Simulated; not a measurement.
# Se2Cl4Cs2Pd, r2SCAN: a self-consistent calculation at fixed positions

Program: an electronic-structure code (development build), plane waves with its own PAW datasets. The cell is a known structure type with other elements put in, then strained and with its atoms displaced. It was generated, and needn't be a real material.

## Input

Lengths are in Å, energies in eV and positions fractional. Keys for the starting density, mixing and convergence are left out.

```yaml
crystal:
  lattice:
    - [-3.952152, 3.859746, 4.18338]
    - [4.04942, -3.942467, 4.346464]
    - [3.972283, 3.962598, -4.258332]
  atoms:
    - { symbol: Se, position: [0.319478, 0.328521, 0.980121] }
    - { symbol: Se, position: [0.640531, 0.657834, 0.984416] }
    - { symbol: Cl, position: [0.196003, 0.194971, 0.37743] }
    - { symbol: Cl, position: [0.185863, 0.792578, 0.996861] }
    - { symbol: Cl, position: [0.795044, 0.811613, 0.609672] }
    - { symbol: Cl, position: [0.845716, 0.220501, 0.030279] }
    - { symbol: Cs, position: [0.769664, 0.250203, 0.516584] }
    - { symbol: Cs, position: [0.249999, 0.732486, 0.484469] }
    - { symbol: Pd, position: [0.995855, 0.956692, 0.98493] }
kpoints:
  mp_grid: { grid: [3, 3, 3], shift: [0.5, 0.0, 0.5] }
magnetization:
  spin_polarized: false
scf:
  occupations: { method: fermi_dirac }
  lower_state_search: "off"
hamiltonian:
  pseudopotentials: { kind: paw }
  xc: r2scan
basis:
  ecutwfc: 500
```

## Result

- Free energy: -33655.2278 eV per cell, -3739.4698 eV per atom (its zero depends on the PAW datasets)
- Energy extrapolated to zero smearing: -33655.1060 eV per cell
- Valence electrons: 96
- k-points at the start of the run: 14
- Spin: not polarised

Electrons near each atom are the smooth valence density's integral over a sphere (radii in Å: Se 1.40, Cl 1.28, Cs 1.40, Pd 1.40). The spheres may overlap, only waves up to 11 Å⁻¹ are summed, and the values aren't ionic charges.

| Atom | Electrons |
|---|---|
| Se 1 | 14.62 |
| Se 2 | 14.65 |
| Cl 3 | 6.31 |
| Cl 4 | 6.59 |
| Cl 5 | 6.38 |
| Cl 6 | 6.25 |
| Cs 7 | 6.68 |
| Cs 8 | 6.69 |
| Pd 9 | 18.04 |

Long-wave Fourier components of the smooth valence density, as its integral over the cell times exp(-iG·r), in electrons:

| h k l | d, Å | Re | Im |
|---|---|---|---|
| 0 1 0 | 5.909 | 6.78 | 3.33 |
| 0 1 -1 | 5.820 | 8.04 | 3.66 |
| 1 0 -1 | 5.778 | 9.98 | -1.39 |
| 1 0 0 | 5.709 | 10.6 | -1.96 |
| 0 0 1 | 5.615 | 33.9 | 3.32 |
| 1 -1 0 | 5.584 | 33.6 | 1.05 |
| 1 1 -1 | 4.263 | 12.2 | 1.38 |
| 1 -1 -1 | 4.010 | 32.7 | -6.60 |
| 1 -1 1 | 3.911 | 33.2 | 1.93 |
| 0 2 -1 | 3.438 | 9.24 | 5.97 |
| 1 1 0 | 3.398 | 10.4 | 0.72 |
| 1 1 -2 | 3.393 | 12.2 | 2.55 |
| 2 0 -1 | 3.342 | 13.0 | -2.09 |
| 1 -2 0 | 3.320 | -3.40 | -6.39 |

This state isn't known to be the ground state.
